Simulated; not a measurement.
# ZrPd3, PBE with spin-orbit coupling: a self-consistent calculation at fixed positions

Program: an electronic-structure code (development build), plane waves with its own PAW datasets. The cell is a known structure type with other elements put in, at an estimated volume. It was generated, and needn't be a real material.

## Input

Lengths are in Å, energies in eV and positions fractional. Keys for the starting density, mixing and convergence are left out.

```yaml
crystal:
  lattice:
    - [3.975163, 0.0, 0.0]
    - [0.0, 3.975163, 0.0]
    - [0.0, 0.0, 3.975163]
  atoms:
    - { symbol: Zr, position: [0.0, 0.0, 0.0] }
    - { symbol: Pd, position: [0.0, 0.5, 0.5], spin: 1, spin_axis: [0.0, 0.0, 1.0] }
    - { symbol: Pd, position: [0.5, 0.0, 0.5], spin: 1, spin_axis: [0.0, 0.0, 1.0] }
    - { symbol: Pd, position: [0.5, 0.5, 0.0], spin: 1, spin_axis: [0.0, 0.0, 1.0] }
kpoints:
  mp_grid: { grid: [5, 5, 5], shift: [0.0, 0.0, 0.0] }
magnetization:
  noncollinear: true
  spin_orbit: true
scf:
  occupations: { method: fermi_dirac }
hamiltonian:
  pseudopotentials: { kind: paw_fr }
  xc: pbe
basis:
  ecutwfc: 420
```

## Result

- Free energy: -25112.5970 eV per cell, -6278.1493 eV per atom (its zero depends on the PAW datasets)
- Energy extrapolated to zero smearing: -25112.5808 eV per cell
- Valence electrons: 66
- k-points at the start of the run: 18
- Spin: spinor wavefunctions, with every site's spin moment under 0.01 μB

Electrons near each atom are the smooth valence density's integral over a sphere (radii in Å: Zr 1.40, Pd 1.40). The spheres may overlap, only waves up to 11 Å⁻¹ are summed, and the values aren't ionic charges.

| Atom | Electrons |
|---|---|
| Zr 1 | 10.11 |
| Pd 2 | 17.48 |
| Pd 3 | 17.48 |
| Pd 4 | 17.48 |

Long-wave Fourier components of the smooth valence density, as the integral over the cell of the density times exp(-iG·r), in electrons:

| h k l | d, Å | Re | Im |
|---|---|---|---|
| 0 0 1 | 3.975 | -6.22 | 0.00 |
| 0 1 0 | 3.975 | -6.22 | 0.00 |
| 1 0 0 | 3.975 | -6.22 | 0.00 |
| 0 1 1 | 2.811 | -5.59 | 0.00 |
| 0 1 -1 | 2.811 | -5.59 | 0.00 |
| 1 0 1 | 2.811 | -5.59 | 0.00 |
| 1 0 -1 | 2.811 | -5.59 | 0.00 |
| 1 1 0 | 2.811 | -5.59 | 0.00 |
| 1 -1 0 | 2.811 | -5.59 | 0.00 |
| 1 1 1 | 2.295 | 30.7 | 0.00 |
| 1 1 -1 | 2.295 | 30.7 | 0.00 |
| 1 -1 1 | 2.295 | 30.7 | 0.00 |
| 1 -1 -1 | 2.295 | 30.7 | 0.00 |
| 0 0 2 | 1.988 | 25.0 | 0.00 |

This state isn't known to be the ground state.
